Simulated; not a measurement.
# Si2Sr, RPBE: a self-consistent calculation at fixed positions

Program: an electronic-structure code (development build), plane waves with its own PAW datasets. The cell is a known structure type with other elements put in, then strained and with its atoms displaced. It was generated, and needn't be a real material.

## Input

Lengths are in Å, energies in eV and positions fractional. Keys for the starting density, mixing and convergence are left out.

```yaml
crystal:
  lattice:
    - [2.211821, 3.817922, -0.001325]
    - [-2.211469, 3.817719, -0.003675]
    - [0.002586, -0.003176, 4.851492]
  atoms:
    - { symbol: Si, position: [0.350204, 0.318918, 0.496859] }
    - { symbol: Si, position: [0.669385, 0.663683, 0.496038] }
    - { symbol: Sr, position: [0.982659, 0.001173, 0.001747] }
kpoints:
  mp_grid: { grid: [5, 5, 4], shift: [0.0, 0.0, 0.5] }
magnetization:
  spin_polarized: false
scf:
  occupations: { method: fermi_dirac }
  lower_state_search: "off"
hamiltonian:
  pseudopotentials: { kind: paw }
  xc: rpbe
basis:
  ecutwfc: 420
```

## Result

- Free energy: -4829.5990 eV per cell, -1609.8663 eV per atom (its zero depends on the PAW datasets)
- Energy extrapolated to zero smearing: -4829.5863 eV per cell
- Valence electrons: 18
- k-points at the start of the run: 50
- Spin: not polarised

Electrons near each atom are the smooth valence density's integral over a sphere (radii in Å: Si 1.40, Sr 1.40). The spheres may overlap, only waves up to 11 Å⁻¹ are summed, and the values aren't ionic charges.

| Atom | Electrons |
|---|---|
| Si 1 | 3.15 |
| Si 2 | 3.14 |
| Sr 3 | 7.98 |

Long-wave Fourier components of the smooth valence density, as its integral over the cell times exp(-iG·r), in electrons:

| h k l | d, Å | Re | Im |
|---|---|---|---|
| 0 0 1 | 4.851 | 2.02 | -0.19 |
| 1 0 0 | 3.828 | 3.86 | 0.77 |
| 0 1 0 | 3.827 | 4.14 | -0.14 |
| 1 1 0 | 3.818 | 4.02 | 0.61 |
| 0 1 -1 | 3.007 | 5.57 | 0.05 |
| 1 0 1 | 3.005 | 5.70 | 0.41 |
| 1 0 -1 | 3.005 | 5.67 | 0.46 |
| 0 1 1 | 3.002 | 5.56 | -0.01 |
| 1 1 -1 | 3.002 | 5.59 | 0.48 |
| 1 1 1 | 2.998 | 5.58 | 0.43 |
| 0 0 2 | 2.426 | 4.06 | -0.04 |
| 1 -1 0 | 2.212 | 3.28 | 0.29 |
| 2 1 0 | 2.206 | 3.22 | 0.58 |
| 1 2 0 | 2.206 | 3.26 | 0.29 |

This state isn't known to be the ground state.
